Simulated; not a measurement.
# Li2Pt2, r2SCAN: a self-consistent calculation at fixed positions

Program: an electronic-structure code (development build), plane waves with its own PAW datasets. The cell is strained, with displaced atoms. It was generated, and needn't be a real material.

## Input

Lengths are in Å, energies in eV and positions fractional. Keys for the starting density, mixing and convergence are left out.

```yaml
crystal:
  lattice:
    - [4.057504, 2.313491, -0.006642]
    - [-1.342183, 2.295618, -0.022926]
    - [0.012613, -0.033727, 4.038145]
  atoms:
    - { symbol: Li, position: [0.141442, 0.505711, 0.504116] }
    - { symbol: Li, position: [0.67205, 0.011671, 0.508422] }
    - { symbol: Pt, position: [0.00686, 0.035493, 0.994789] }
    - { symbol: Pt, position: [0.512417, 0.481741, 0.014401] }
kpoints:
  mp_grid: { grid: [4, 7, 5], shift: [0.0, 0.5, 0.5] }
magnetization:
  spin_polarized: false
scf:
  occupations: { method: fermi_dirac }
  lower_state_search: "off"
hamiltonian:
  pseudopotentials: { kind: paw }
  xc: r2scan
basis:
  ecutwfc: 500
```

## Result

- Free energy: -25486.1415 eV per cell, -6371.5354 eV per atom (its zero depends on the PAW datasets)
- Energy extrapolated to zero smearing: -25486.1274 eV per cell
- Valence electrons: 42
- k-points at the start of the run: 71
- Spin: not polarised

Electrons near each atom are the smooth valence density's integral over a sphere (radii in Å: Li 1.40, Pt 1.40). The spheres may overlap, only waves up to 11 Å⁻¹ are summed, and the values aren't ionic charges.

| Atom | Electrons |
|---|---|
| Li 1 | 3.37 |
| Li 2 | 3.39 |
| Pt 3 | 17.29 |
| Pt 4 | 17.25 |

Long-wave Fourier components of the smooth valence density, as its integral over the cell times exp(-iG·r), in electrons:

| h k l | d, Å | Re | Im |
|---|---|---|---|
| 1 0 0 | 4.670 | 0.40 | 0.76 |
| 0 0 1 | 4.038 | 22.6 | -0.60 |
| 1 0 -1 | 3.059 | -0.28 | -1.18 |
| 1 0 1 | 3.050 | -0.19 | 1.54 |
| 0 1 0 | 2.659 | -0.18 | -3.30 |
| 2 0 0 | 2.335 | 15.0 | -4.97 |
| 1 -1 0 | 2.321 | 13.9 | 2.52 |
| 1 1 0 | 2.300 | 14.0 | 0.99 |
| 0 1 -1 | 2.239 | -0.09 | -3.49 |
| 0 1 1 | 2.203 | -0.13 | -1.49 |
| 1 -1 1 | 2.025 | 14.3 | -2.92 |
| 2 0 -1 | 2.024 | 14.0 | 1.57 |
| 0 0 2 | 2.019 | 15.4 | -0.95 |
| 2 0 1 | 2.019 | 14.0 | 0.73 |

This state isn't known to be the ground state.
